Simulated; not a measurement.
# MgO, a composed functional: a self-consistent calculation at fixed positions

Program: an electronic-structure code (development build), plane waves with its own PAW datasets. The cell matches entry 9007058 of the Crystallography Open Database, at 0.983 times its volume per atom.

## Input

Lengths are in Å, energies in eV and positions fractional. Keys for the starting density, mixing and convergence are left out.

```yaml
crystal:
  lattice:
    - [0.0, 2.09429071, 2.09429071]
    - [2.09429071, 0.0, 2.09429071]
    - [2.09429071, 2.09429071, 0.0]
  atoms:
    - { symbol: Mg, position: [0.0, 0.0, 0.0] }
    - { symbol: O, position: [0.5, 0.5, 0.5] }
kpoints:
  mp_grid: { grid: [7, 7, 7], shift: [0.0, 0.0, 0.0] }
magnetization:
  spin_polarized: false
scf:
  occupations: { method: fermi_dirac, width: 0.0969 }
hamiltonian:
  pseudopotentials: { kind: paw }
  xc:
    exchange: { pbe: { weight: 1.0, kappa: 0.762, mu: 0.2705 } }
    correlation: { pbe: 1.0 }
basis:
  ecutwfc: 420
```

## Result

- Free energy: -2503.8496 eV per cell, -1251.9248 eV per atom (its zero depends on the PAW datasets)
- Energy extrapolated to zero smearing: -2503.8496 eV per cell
- Valence electrons: 16
- k-points at the start of the run: 20
- Spin: not polarised

Electrons near each atom are the smooth valence density's integral over a sphere (radii in Å: Mg 1.40, O 0.95). The spheres may overlap, only waves up to 11 Å⁻¹ are summed, and the values aren't ionic charges.

| Atom | Electrons |
|---|---|
| Mg 1 | 9.79 |
| O 2 | 5.81 |

Long-wave Fourier components of the smooth valence density, as its integral over the cell times exp(-iG·r), in electrons:

| h k l | d, Å | Re | Im |
|---|---|---|---|
| 0 0 1 | 2.418 | 2.57 | 0.00 |
| 0 1 0 | 2.418 | 2.57 | 0.00 |
| 1 0 0 | 2.418 | 2.57 | 0.00 |
| 1 1 1 | 2.418 | 2.57 | 0.00 |
| 0 1 1 | 2.094 | 9.22 | 0.00 |
| 1 0 1 | 2.094 | 9.22 | 0.00 |
| 1 1 0 | 2.094 | 9.22 | 0.00 |
| 0 1 -1 | 1.481 | 6.24 | 0.00 |
| 1 0 -1 | 1.481 | 6.24 | 0.00 |
| 1 1 2 | 1.481 | 6.24 | 0.00 |
| 1 2 1 | 1.481 | 6.24 | 0.00 |
| 1 -1 0 | 1.481 | 6.24 | 0.00 |
| 2 1 1 | 1.481 | 6.24 | 0.00 |
| 0 1 2 | 1.263 | 2.58 | 0.00 |

This state isn't known to be the ground state.
